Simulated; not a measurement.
# Mo2Se2, PBE: a self-consistent calculation at fixed positions

Program: an electronic-structure code (development build), plane waves with its own PAW datasets. The cell is a known structure type with other elements put in, at an estimated volume. It was generated, and needn't be a real material.

## Input

Lengths are in Å, energies in eV and positions fractional. Keys for the starting density, mixing and convergence are left out.

```yaml
crystal:
  lattice:
    - [2.94235128, 0.0, 0.0]
    - [0.0, 2.94235128, 0.0]
    - [0.0, 0.0, 9.07224952]
  atoms:
    - { symbol: Mo, position: [0.0, 0.5, 0.608] }
    - { symbol: Mo, position: [0.5, 0.0, 0.392] }
    - { symbol: Se, position: [0.0, 0.5, 0.13] }
    - { symbol: Se, position: [0.5, 0.0, 0.87] }
kpoints:
  mp_grid: { grid: [6, 6, 2], shift: [0.5, 0.5, 0.5] }
magnetization:
  spin_polarized: false
scf:
  occupations: { method: methfessel_paxton, width: 0.052 }
  lower_state_search: "off"
hamiltonian:
  pseudopotentials: { kind: paw }
  xc: pbe
basis:
  ecutwfc: 420
```

## Result

- Free energy: -20847.8234 eV per cell, -5211.9558 eV per atom (its zero depends on the PAW datasets)
- Energy extrapolated to zero smearing: -20847.8228 eV per cell
- Valence electrons: 60
- k-points at the start of the run: 6
- Spin: not polarised

Electrons near each atom are the smooth valence density's integral over a sphere (radii in Å: Mo 1.40, Se 1.40). The spheres may overlap, only waves up to 11 Å⁻¹ are summed, and the values aren't ionic charges.

| Atom | Electrons |
|---|---|
| Mo 1 | 12.45 |
| Mo 2 | 12.45 |
| Se 3 | 14.79 |
| Se 4 | 14.79 |

Long-wave Fourier components of the smooth valence density, as its integral over the cell times exp(-iG·r), in electrons:

| h k l | d, Å | Re | Im |
|---|---|---|---|
| 0 0 1 | 9.072 | 0.55 | 0.00 |
| 0 0 2 | 4.536 | 3.01 | 0.00 |
| 0 0 3 | 3.024 | -10.1 | 0.00 |
| 0 1 1 | 2.799 | 0.00 | 6.26 |
| 0 1 -1 | 2.799 | 0.00 | -6.26 |
| 1 0 1 | 2.799 | 0.00 | -6.26 |
| 1 0 -1 | 2.799 | 0.00 | 6.26 |
| 0 1 2 | 2.469 | 0.00 | 30.5 |
| 0 1 -2 | 2.469 | 0.00 | -30.5 |
| 1 0 2 | 2.469 | 0.00 | -30.5 |
| 1 0 -2 | 2.469 | 0.00 | 30.5 |
| 0 0 4 | 2.268 | -27.0 | 0.00 |
| 0 1 3 | 2.109 | 0.00 | 1.84 |
| 0 1 -3 | 2.109 | 0.00 | -1.84 |

This state isn't known to be the ground state.
